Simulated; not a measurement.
# RbS2Sc, a composed functional: a self-consistent calculation at fixed positions

Program: an electronic-structure code (development build), plane waves with its own PAW datasets. The cell is a crystal's, with a point defect. It was generated, and needn't be a real material.

## Input

Lengths are in Å, energies in eV and positions fractional. Keys for the starting density, mixing and convergence are left out.

```yaml
crystal:
  lattice:
    - [1.922169, 3.416233, 0.025061]
    - [-1.927207, 3.419142, 0.008376]
    - [0.034578, -2.240388, 7.736588]
  atoms:
    - { symbol: Rb, position: [0.972501, 0.999778, 0.991763] }
    - { symbol: S, position: [0.466579, 0.529254, 0.497237] }
    - { symbol: S, position: [0.233458, 0.276453, 0.696923] }
    - { symbol: Sc, position: [0.725529, 0.761667, 0.29545] }
kpoints:
  mp_grid: { grid: [3, 3, 1], shift: [0, 0, 0] }
magnetization:
  spin_polarized: false
scf:
  occupations: { method: fermi_dirac, width: 0.143 }
hamiltonian:
  pseudopotentials: { kind: paw }
  xc:
    exchange: pbe
    correlation: pbe
    exx: { coeff: 0.192, omega: 0.327 }
basis:
  ecutwfc: 420
```

## Result

The hybrid ran on the mesh above. Its free energy and density were then corrected to a 5×5×3 mesh, by adding the change that a PBE run showed between the two meshes.

- Free energy: -7208.5525 eV per cell, -1802.1381 eV per atom (its zero depends on the PAW datasets)
- Valence electrons: 32
- k-points at the start of the run: 5
- Spin: not polarised

Electrons near each atom are the smooth valence density's integral over a sphere (radii in Å: Rb 1.40, S 1.32, Sc 1.40). The spheres may overlap, only waves up to 11 Å⁻¹ are summed, and the values aren't ionic charges.

| Atom | Electrons |
|---|---|
| Rb 1 | 7.54 |
| S 2 | 5.15 |
| S 3 | 5.12 |
| Sc 4 | 9.34 |

Long-wave Fourier components of the smooth valence density, as its integral over the cell times exp(-iG·r), in electrons:

| h k l | d, Å | Re | Im |
|---|---|---|---|
| 0 0 1 | 7.747 | -2.18 | -3.95 |
| 0 0 2 | 3.874 | -0.36 | 2.71 |
| 1 1 -1 | 3.376 | 5.22 | -2.75 |
| 1 0 0 | 3.323 | 0.91 | 3.67 |
| 0 1 0 | 3.321 | 1.62 | 4.14 |
| 1 1 0 | 3.288 | -2.16 | 0.75 |
| 0 1 -1 | 3.227 | -1.69 | -0.96 |
| 1 0 -1 | 3.210 | -1.44 | -1.18 |
| 1 1 -2 | 2.933 | 13.3 | 2.19 |
| 1 0 1 | 2.919 | 14.5 | 1.68 |
| 0 1 1 | 2.903 | 14.4 | -1.91 |
| 1 1 1 | 2.766 | 3.25 | 4.21 |
| 0 1 -2 | 2.724 | 5.96 | -3.38 |
| 1 0 -2 | 2.703 | 6.46 | -2.46 |

This state isn't known to be the ground state.
